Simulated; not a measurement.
# S2Fe2, PBE: a self-consistent calculation at fixed positions

Program: an electronic-structure code (development build), plane waves with its own PAW datasets. The cell is a known structure type with other elements put in, at an estimated volume, with no exact symmetry. It was generated, and needn't be a real material.

## Input

Lengths are in Å, energies in eV and positions fractional. Keys for the starting density, mixing and convergence are left out.

```yaml
crystal:
  lattice:
    - [3.701801, 0.015738, 0.008582]
    - [0.015738, 3.682475, -0.002939]
    - [0.012515, -0.004286, 5.366238]
  atoms:
    - { symbol: S, position: [0.969528, 0.363193, 0.23199] }
    - { symbol: S, position: [0.498791, 0.025325, 0.787341] }
    - { symbol: Fe, position: [0.919748, 0.008723, 0.994515], spin: 3.87, spin_axis: [0.0, 0.0, 1.0] }
    - { symbol: Fe, position: [0.525907, 0.469247, 0.016875], spin: 3.87, spin_axis: [1.0, 0.0, 0.0] }
kpoints:
  mp_grid: { grid: [5, 5, 4], shift: [0.5, 0.0, 0.5] }
magnetization:
  noncollinear: true
  spin_orbit: false
scf:
  occupations: { method: methfessel_paxton, width: 0.0276 }
hamiltonian:
  pseudopotentials: { kind: paw }
  xc: pbe
basis:
  ecutwfc: 420
```

## Result

The moments were held by a constraint that the input above leaves out: spin_locking {"lock_directions": true}.

- Free energy: -10764.4690 eV per cell, -2691.1173 eV per atom (its zero depends on the PAW datasets)
- Energy extrapolated to zero smearing: -10764.4691 eV per cell
- Valence electrons: 44
- k-points at the start of the run: 50
- Spin: spinor wavefunctions
- Total spin moment of the cell: about (0.2, 0.0, 0.0) μB

Electrons near each atom are the smooth valence density's integral over a sphere (radii in Å: S 1.32, Fe 1.40). The spheres may overlap, only waves up to 11 Å⁻¹ are summed, and the values aren't ionic charges. The spin moments are the program's own, under a smooth weight round each atom that overlaps its neighbours', so an atom can show some of a neighbour's spin and they needn't add up to the total.

| Atom | Electrons | Spin moment (x, y, z), μB |
|---|---|---|
| S 1 | 6.09 | 0.00, 0.00, 0.00 |
| S 2 | 5.94 | 0.00, 0.00, 0.00 |
| Fe 3 | 17.10 | 0.00, 0.00, 0.01 |
| Fe 4 | 16.57 | 0.17, 0.00, 0.00 |

Long-wave Fourier components of the smooth valence density, as the integral over the cell of the density times exp(-iG·r), in electrons:

| h k l | d, Å | Re | Im |
|---|---|---|---|
| 0 0 1 | 5.366 | 29.9 | -1.12 |
| 1 0 0 | 3.702 | -1.49 | 8.93 |
| 0 1 0 | 3.682 | 1.38 | -6.34 |
| 1 0 1 | 3.054 | -1.02 | 4.01 |
| 1 0 -1 | 3.040 | -2.08 | 11.2 |
| 0 1 -1 | 3.039 | 2.47 | -9.08 |
| 0 1 1 | 3.034 | -1.08 | 2.50 |
| 0 0 2 | 2.683 | 17.3 | -1.06 |
| 1 1 0 | 2.622 | 17.1 | 3.47 |
| 1 -1 0 | 2.600 | 15.2 | 2.84 |
| 1 1 1 | 2.358 | 16.3 | 2.94 |
| 1 1 -1 | 2.354 | 19.6 | 5.87 |
| 1 -1 1 | 2.344 | 17.3 | 0.91 |
| 1 -1 -1 | 2.336 | 16.1 | 2.83 |
